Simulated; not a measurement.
# Si6Nb10, PBE: a self-consistent calculation at fixed positions

Program: an electronic-structure code (development build), plane waves with its own PAW datasets. The cell is a slab in vacuum. It was generated, and needn't be a real material.

## Input

Lengths are in Å, energies in eV and positions fractional. Keys for the starting density, mixing and convergence are left out.

```yaml
crystal:
  lattice:
    - [7.635648, 0.0, 0.0]
    - [0.734424, 7.427693, 0.0]
    - [0.0, 0.0, 14.978493]
  atoms:
    - { symbol: Si, position: [0.768152, 0.457845, 0.092281] }
    - { symbol: Si, position: [0.40265, 0.069778, 0.135048] }
    - { symbol: Si, position: [0.963621, 0.289703, 0.293571] }
    - { symbol: Si, position: [0.339698, 0.672729, 0.241203] }
    - { symbol: Nb, position: [0.265122, 0.805356, 0.062804] }
    - { symbol: Nb, position: [0.666147, 0.516504, 0.273915] }
    - { symbol: Nb, position: [0.700301, 0.137331, 0.010428] }
    - { symbol: Nb, position: [0.081058, 0.237068, 0.102783] }
    - { symbol: Nb, position: [0.71053, 0.158992, 0.211572] }
    - { symbol: Nb, position: [0.613142, 0.772641, 0.120472] }
    - { symbol: Nb, position: [0.020078, 0.586785, 0.167597] }
    - { symbol: Nb, position: [0.123402, 0.982798, 0.259467] }
    - { symbol: Si, position: [0.812495, 0.816749, 0.267172] }
    - { symbol: Si, position: [0.921938, 0.928356, 0.112719] }
    - { symbol: Nb, position: [0.311798, 0.31178, 0.268353] }
    - { symbol: Nb, position: [0.416403, 0.425251, 0.119668] }
kpoints:
  mp_grid: { grid: [3, 3, 1], shift: [0.5, 0.0, 0.0] }
magnetization:
  spin_polarized: false
scf:
  occupations: { method: fermi_dirac }
  lower_state_search: "off"
hamiltonian:
  pseudopotentials: { kind: paw }
  xc: pbe
basis:
  ecutwfc: 420
```

## Result

- Free energy: -49329.2324 eV per cell, -3083.0770 eV per atom (its zero depends on the PAW datasets)
- Energy extrapolated to zero smearing: -49328.9415 eV per cell
- Valence electrons: 154
- k-points at the start of the run: 5
- Spin: not polarised

Electrons near each atom are the smooth valence density's integral over a sphere (radii in Å: Si 1.40, Nb 1.40). The spheres may overlap, only waves up to 11 Å⁻¹ are summed, and the values aren't ionic charges.

| Atom | Electrons |
|---|---|
| Si 1 | 3.53 |
| Si 2 | 3.58 |
| Si 3 | 3.42 |
| Si 4 | 3.41 |
| Nb 5 | 11.23 |
| Nb 6 | 11.29 |
| Nb 7 | 11.10 |
| Nb 8 | 11.22 |
| Nb 9 | 11.30 |
| Nb 10 | 11.35 |
| Nb 11 | 11.32 |
| Nb 12 | 11.25 |
| Si 13 | 3.40 |
| Si 14 | 3.56 |
| Nb 15 | 11.34 |
| Nb 16 | 11.41 |

Long-wave Fourier components of the smooth valence density, as its integral over the cell times exp(-iG·r), in electrons:

| h k l | d, Å | Re | Im |
|---|---|---|---|
| 0 0 1 | 14.979 | 65.2 | -110 |
| 1 0 0 | 7.599 | -3.24 | 0.52 |
| 0 0 2 | 7.489 | -33.7 | -59.7 |
| 0 1 0 | 7.428 | -2.70 | -13.2 |
| 1 0 1 | 6.777 | -7.14 | 0.66 |
| 1 0 -1 | 6.777 | -1.92 | 1.66 |
| 0 1 1 | 6.654 | -4.24 | 6.74 |
| 0 1 -1 | 6.654 | 13.9 | -9.95 |
| 1 1 0 | 5.594 | 12.4 | 0.28 |
| 1 0 2 | 5.334 | -9.22 | 3.24 |
| 1 0 -2 | 5.334 | -0.67 | 0.32 |
| 0 1 2 | 5.274 | 15.7 | 9.46 |
| 0 1 -2 | 5.274 | 7.40 | 2.84 |
| 1 1 1 | 5.240 | 4.22 | -0.79 |

This state isn't known to be the ground state.
